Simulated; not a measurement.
# Se2LuCs, a composed functional: a self-consistent calculation at fixed positions

Program: an electronic-structure code (development build), plane waves with its own PAW datasets. The cell is a known structure type with other elements put in, at an estimated volume. It was generated, and needn't be a real material.

## Input

Lengths are in Å, energies in eV and positions fractional. Keys for the starting density, mixing and convergence are left out.

```yaml
crystal:
  lattice:
    - [2.110336, 3.655205, 0.0]
    - [-2.110336, 3.655205, 0.0]
    - [0.0, -2.436803, 7.703061]
  atoms:
    - { symbol: Se, position: [0.23382, 0.23382, 0.70146] }
    - { symbol: Se, position: [0.76618, 0.76618, 0.29854] }
    - { symbol: Lu, position: [0.5, 0.5, 0.5] }
    - { symbol: Cs, position: [0.0, 0.0, 0.0] }
kpoints:
  mp_grid: { grid: [3, 3, 1], shift: [0, 0, 0] }
magnetization:
  spin_polarized: false
scf:
  occupations: { method: fermi_dirac, width: 0.0238 }
hamiltonian:
  pseudopotentials: { kind: paw }
  xc:
    exchange: hjs_pbesol
    correlation: pbesol
    exx: { coeff: 0.244, omega: 0.237 }
basis:
  ecutwfc: 420
```

## Result

The hybrid ran on the mesh above. Its free energy and density were then corrected to a 5×5×3 mesh, by adding the change that a PBEsol run showed between the two meshes.

- Free energy: -31137.8304 eV per cell, -7784.4576 eV per atom (its zero depends on the PAW datasets)
- Valence electrons: 66
- k-points at the start of the run: 4
- Spin: not polarised

Electrons near each atom are the smooth valence density's integral over a sphere (radii in Å: Se 1.40, Lu 1.40, Cs 1.40). The spheres may overlap, only waves up to 11 Å⁻¹ are summed, and the values aren't ionic charges.

| Atom | Electrons |
|---|---|
| Se 1 | 15.11 |
| Se 2 | 15.11 |
| Lu 3 | 22.67 |
| Cs 4 | 6.71 |

Long-wave Fourier components of the smooth valence density, as the integral over the cell of the density times exp(-iG·r), in electrons:

| h k l | d, Å | Re | Im |
|---|---|---|---|
| 0 0 1 | 7.703 | -24.8 | 0.00 |
| 0 0 2 | 3.852 | 3.12 | 0.00 |
| 0 1 0 | 3.610 | -12.2 | 0.00 |
| 1 0 0 | 3.610 | -12.2 | 0.00 |
| 1 1 -1 | 3.610 | -12.2 | 0.00 |
| 1 0 -1 | 3.485 | -1.09 | 0.00 |
| 0 1 -1 | 3.485 | -1.09 | 0.00 |
| 1 1 0 | 3.485 | -1.09 | 0.00 |
| 0 1 1 | 3.089 | 41.1 | 0.00 |
| 1 0 1 | 3.089 | 41.1 | 0.00 |
| 1 1 -2 | 3.089 | 41.1 | 0.00 |
| 1 0 -2 | 2.867 | -3.66 | 0.00 |
| 0 1 -2 | 2.867 | -3.66 | 0.00 |
| 1 1 1 | 2.867 | -3.66 | 0.00 |

This state isn't known to be the ground state.
